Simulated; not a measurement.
# FLu, r2SCAN: a self-consistent calculation at fixed positions

Program: an electronic-structure code (development build), plane waves with its own PAW datasets. The cell is a known structure type with other elements put in, then strained and with its atoms displaced. It was generated, and needn't be a real material.

## Input

Lengths are in Å, energies in eV and positions fractional. Keys for the starting density, mixing and convergence are left out.

```yaml
crystal:
  lattice:
    - [-0.03913, 2.399537, 2.490051]
    - [2.432907, -0.015256, 2.466176]
    - [2.375494, 2.31825, 0.042157]
  atoms:
    - { symbol: F, position: [0.576316, 0.529223, 0.4484] }
    - { symbol: Lu, position: [0.011167, 0.889206, 0.031058] }
kpoints:
  mp_grid: { grid: [6, 6, 7], shift: [0.0, 0.5, 0.0] }
magnetization:
  spin_polarized: false
scf:
  occupations: { method: fermi_dirac }
  lower_state_search: "off"
hamiltonian:
  pseudopotentials: { kind: paw }
  xc: r2scan
basis:
  ecutwfc: 500
```

## Result

- Free energy: -15553.6176 eV per cell, -7776.8088 eV per atom (its zero depends on the PAW datasets)
- Energy extrapolated to zero smearing: -15553.5952 eV per cell
- Valence electrons: 32
- k-points at the start of the run: 126
- Spin: not polarised

Electrons near each atom are the smooth valence density's integral over a sphere (radii in Å: F 0.96, Lu 1.40). The spheres may overlap, only waves up to 11 Å⁻¹ are summed, and the values aren't ionic charges.

| Atom | Electrons |
|---|---|
| F 1 | 6.85 |
| Lu 2 | 23.27 |

Long-wave Fourier components of the smooth valence density, as its integral over the cell times exp(-iG·r), in electrons:

| h k l | d, Å | Re | Im |
|---|---|---|---|
| 1 0 0 | 2.845 | 12.1 | 1.24 |
| 0 1 0 | 2.807 | 7.55 | 11.6 |
| 1 1 1 | 2.782 | 10.0 | 8.63 |
| 0 0 1 | 2.718 | 11.0 | -4.80 |
| 1 1 0 | 2.456 | 15.9 | 5.88 |
| 0 1 1 | 2.422 | 17.7 | 7.79 |
| 1 0 1 | 2.364 | 18.7 | -4.53 |
| 1 2 1 | 1.732 | 7.53 | 7.89 |
| 2 1 1 | 1.727 | 12.2 | 1.24 |
| 1 -1 0 | 1.727 | 10.9 | -8.37 |
| 1 0 -1 | 1.718 | 12.8 | -1.14 |
| 0 1 -1 | 1.680 | 9.25 | 6.33 |
| 1 1 2 | 1.659 | 13.0 | 2.30 |
| 2 1 0 | 1.488 | 6.08 | 6.84 |

This state isn't known to be the ground state.
